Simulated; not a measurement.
# Ge4Ba2Al4, PBE: a self-consistent calculation at fixed positions

Program: an electronic-structure code (development build), plane waves with its own PAW datasets. The cell is strained, with displaced atoms. It was generated, and needn't be a real material.

## Input

Lengths are in Å, energies in eV and positions fractional. Keys for the starting density, mixing and convergence are left out.

```yaml
crystal:
  lattice:
    - [-2.026282, 2.009436, 6.720232]
    - [4.177962, 0.040308, 0.02647]
    - [0.080615, 8.34215, -0.069617]
  atoms:
    - { symbol: Ge, position: [0.737889, 0.346835, 0.26866] }
    - { symbol: Ge, position: [0.714179, 0.421788, 0.848869] }
    - { symbol: Ge, position: [0.241911, 0.656072, 0.199707] }
    - { symbol: Ge, position: [0.257769, 0.655567, 0.698849] }
    - { symbol: Ba, position: [0.016933, 0.984653, 0.98323] }
    - { symbol: Ba, position: [0.006362, 0.023511, 0.501541] }
    - { symbol: Al, position: [0.487425, 0.269018, 0.624048] }
    - { symbol: Al, position: [0.469988, 0.276947, 0.132579] }
    - { symbol: Al, position: [0.499547, 0.796056, 0.894381] }
    - { symbol: Al, position: [0.49169, 0.765967, 0.384983] }
kpoints:
  mp_grid: { grid: [3, 5, 3], shift: [0.0, 0.5, 0.5] }
magnetization:
  spin_polarized: false
scf:
  occupations: { method: fermi_dirac }
  lower_state_search: "off"
hamiltonian:
  pseudopotentials: { kind: paw }
  xc: pbe
basis:
  ecutwfc: 420
```

## Result

- Free energy: -31232.2388 eV per cell, -3123.2239 eV per atom (its zero depends on the PAW datasets)
- Energy extrapolated to zero smearing: -31232.2030 eV per cell
- Valence electrons: 88
- k-points at the start of the run: 23
- Spin: not polarised

Electrons near each atom are the smooth valence density's integral over a sphere (radii in Å: Ge 1.40, Ba 1.40, Al 1.40). The spheres may overlap, only waves up to 11 Å⁻¹ are summed, and the values aren't ionic charges.

| Atom | Electrons |
|---|---|
| Ge 1 | 12.96 |
| Ge 2 | 13.11 |
| Ge 3 | 13.09 |
| Ge 4 | 13.08 |
| Ba 5 | 7.44 |
| Ba 6 | 7.36 |
| Al 7 | 2.00 |
| Al 8 | 2.27 |
| Al 9 | 2.15 |
| Al 10 | 2.06 |

Long-wave Fourier components of the smooth valence density, as its integral over the cell times exp(-iG·r), in electrons:

| h k l | d, Å | Re | Im |
|---|---|---|---|
| 0 0 1 | 8.007 | 6.05 | -1.66 |
| 1 0 0 | 6.750 | 3.00 | -2.18 |
| 1 0 1 | 6.067 | 1.15 | 3.66 |
| 1 0 -1 | 4.568 | -3.26 | 6.47 |
| 0 1 0 | 4.005 | -18.5 | 3.87 |
| 0 0 2 | 4.003 | -22.0 | 0.86 |
| 1 -1 0 | 3.976 | -19.9 | -5.93 |
| 1 0 2 | 3.966 | -15.0 | 1.30 |
| 0 1 1 | 3.730 | -9.35 | -1.77 |
| 1 -1 1 | 3.662 | 0.10 | -0.04 |
| 2 0 1 | 3.479 | -3.91 | -0.55 |
| 1 -1 -1 | 3.468 | -1.84 | -13.4 |
| 0 1 -1 | 3.450 | -0.04 | 0.16 |
| 2 0 0 | 3.375 | -29.1 | -6.94 |

This state isn't known to be the ground state.
